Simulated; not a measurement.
# TlCoF4, HSE06: a self-consistent calculation at fixed positions

Program: an electronic-structure code (development build), plane waves with its own PAW datasets. The cell is a known structure type with other elements put in, at an estimated volume. It was generated, and needn't be a real material.

## Input

Lengths are in Å, energies in eV and positions fractional. Keys for the starting density, mixing and convergence are left out.

```yaml
crystal:
  lattice:
    - [3.53062554, 0.0, 0.0]
    - [0.0, 3.53062554, 0.0]
    - [0.0, 0.0, 6.21569753]
  atoms:
    - { symbol: Tl, position: [0.0, 0.0, 0.0] }
    - { symbol: Co, position: [0.5, 0.5, 0.5], spin: 3.0 }
    - { symbol: F, position: [0.5, 0.0, 0.5] }
    - { symbol: F, position: [0.0, 0.5, 0.5] }
    - { symbol: F, position: [0.5, 0.5, 0.21] }
    - { symbol: F, position: [0.5, 0.5, 0.79] }
kpoints:
  mp_grid: { grid: [5, 5, 3], shift: [0, 0, 0] }
magnetization:
  spin_polarized: true
scf:
  occupations: { method: gaussian, width: 0.0133 }
hamiltonian:
  pseudopotentials: { kind: paw }
  xc: hse06
basis:
  ecutwfc: 420
```

## Result

- Free energy: -19804.5279 eV per cell, -3300.7546 eV per atom (its zero depends on the PAW datasets)
- Energy extrapolated to zero smearing: -19804.5279 eV per cell
- Valence electrons: 58
- k-points at the start of the run: 12
- Spin: collinear, with every site's spin moment under 0.01 μB

Electrons near each atom are the smooth valence density's integral over a sphere (radii in Å: Tl 1.40, Co 1.39, F 0.96). The spheres may overlap, only waves up to 11 Å⁻¹ are summed, and the values aren't ionic charges.

| Atom | Electrons |
|---|---|
| Tl 1 | 11.11 |
| Co 2 | 19.04 |
| F 3 | 6.88 |
| F 4 | 6.88 |
| F 5 | 6.77 |
| F 6 | 6.77 |

Long-wave Fourier components of the smooth valence density, as its integral over the cell times exp(-iG·r), in electrons:

| h k l | d, Å | Re | Im |
|---|---|---|---|
| 0 0 1 | 6.216 | -14.5 | 0.00 |
| 0 1 0 | 3.531 | -17.0 | 0.00 |
| 1 0 0 | 3.531 | -17.0 | 0.00 |
| 0 0 2 | 3.108 | 21.0 | 0.00 |
| 0 1 1 | 3.070 | 16.8 | 0.00 |
| 0 1 -1 | 3.070 | 16.8 | 0.00 |
| 1 0 1 | 3.070 | 16.8 | 0.00 |
| 1 0 -1 | 3.070 | 16.8 | 0.00 |
| 1 1 0 | 2.497 | 16.7 | 0.00 |
| 1 -1 0 | 2.497 | 16.7 | 0.00 |
| 0 1 2 | 2.333 | 2.61 | 0.00 |
| 0 1 -2 | 2.333 | 2.61 | 0.00 |
| 1 0 2 | 2.333 | 2.61 | 0.00 |
| 1 0 -2 | 2.333 | 2.61 | 0.00 |

This state isn't known to be the ground state. A hybrid can settle in a wrong state on a partly filled d or f shell, so these values are doubtful.
